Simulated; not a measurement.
# Cs2Au2Cl6, r2SCAN: a self-consistent calculation at fixed positions

Program: an electronic-structure code (development build), plane waves with its own PAW datasets. The cell is a slab in vacuum. It was generated, and needn't be a real material.

## Input

Lengths are in Å, energies in eV and positions fractional. Keys for the starting density, mixing and convergence are left out.

```yaml
crystal:
  lattice:
    - [7.378046, 0.0, 0.0]
    - [3.807089, 6.455732, 0.0]
    - [0.0, 0.0, 21.44659506]
  atoms:
    - { symbol: Cs, position: [0.496354, 0.568181, 0.60366669] }
    - { symbol: Cs, position: [0.850579, 0.890009, 0.46180953] }
    - { symbol: Au, position: [0.55093, 0.565618, 0.39633331] }
    - { symbol: Au, position: [0.226451, 0.221669, 0.53685894] }
    - { symbol: Cl, position: [0.018388, 0.547895, 0.58887159] }
    - { symbol: Cl, position: [0.515852, 0.023149, 0.59996403] }
    - { symbol: Cl, position: [0.328393, 0.876995, 0.44817507] }
    - { symbol: Cl, position: [0.889674, 0.311, 0.46373401] }
    - { symbol: Cl, position: [0.353031, 0.382807, 0.45909468] }
    - { symbol: Cl, position: [0.045444, 0.035387, 0.59256389] }
kpoints:
  mp_grid: { grid: [3, 3, 1], shift: [0.5, 0.0, 0.0] }
magnetization:
  spin_polarized: false
scf:
  occupations: { method: fermi_dirac }
  lower_state_search: "off"
hamiltonian:
  pseudopotentials: { kind: paw }
  xc: r2scan
efield:
  axis: 3
  dipole_correction: true
basis:
  ecutwfc: 500
```

## Result

- Free energy: -44208.9226 eV per cell, -4420.8923 eV per atom (its zero depends on the PAW datasets)
- Energy extrapolated to zero smearing: -44208.8458 eV per cell
- Valence electrons: 98
- k-points at the start of the run: 5
- Spin: not polarised

Electrons near each atom are the smooth valence density's integral over a sphere (radii in Å: Cs 1.40, Au 1.40, Cl 1.28). The spheres may overlap, only waves up to 11 Å⁻¹ are summed, and the values aren't ionic charges.

| Atom | Electrons |
|---|---|
| Cs 1 | 6.67 |
| Cs 2 | 6.68 |
| Au 3 | 17.66 |
| Au 4 | 17.70 |
| Cl 5 | 6.20 |
| Cl 6 | 6.22 |
| Cl 7 | 6.21 |
| Cl 8 | 6.15 |
| Cl 9 | 6.16 |
| Cl 10 | 6.12 |

Long-wave Fourier components of the smooth valence density, as the integral over the cell of the density times exp(-iG·r), in electrons:

| h k l | d, Å | Re | Im |
|---|---|---|---|
| 0 0 1 | 21.447 | -86.0 | 2.19 |
| 0 0 2 | 10.723 | 55.2 | -2.91 |
| 0 0 3 | 7.149 | -18.7 | 1.78 |
| 1 1 0 | 6.456 | -0.77 | -17.2 |
| 0 1 0 | 6.456 | -9.62 | -8.59 |
| 1 0 0 | 6.355 | -12.1 | -14.2 |
| 1 1 1 | 6.182 | -1.48 | 2.56 |
| 1 1 -1 | 6.182 | 7.75 | 25.8 |
| 0 1 1 | 6.182 | 13.2 | 19.1 |
| 0 1 -1 | 6.182 | 0.19 | 0.88 |
| 1 0 1 | 6.093 | 15.4 | 23.1 |
| 1 0 -1 | 6.093 | 1.09 | 5.24 |
| 1 1 2 | 5.531 | -2.00 | 13.1 |
| 1 1 -2 | 5.531 | -15.6 | -26.3 |

This state isn't known to be the ground state.
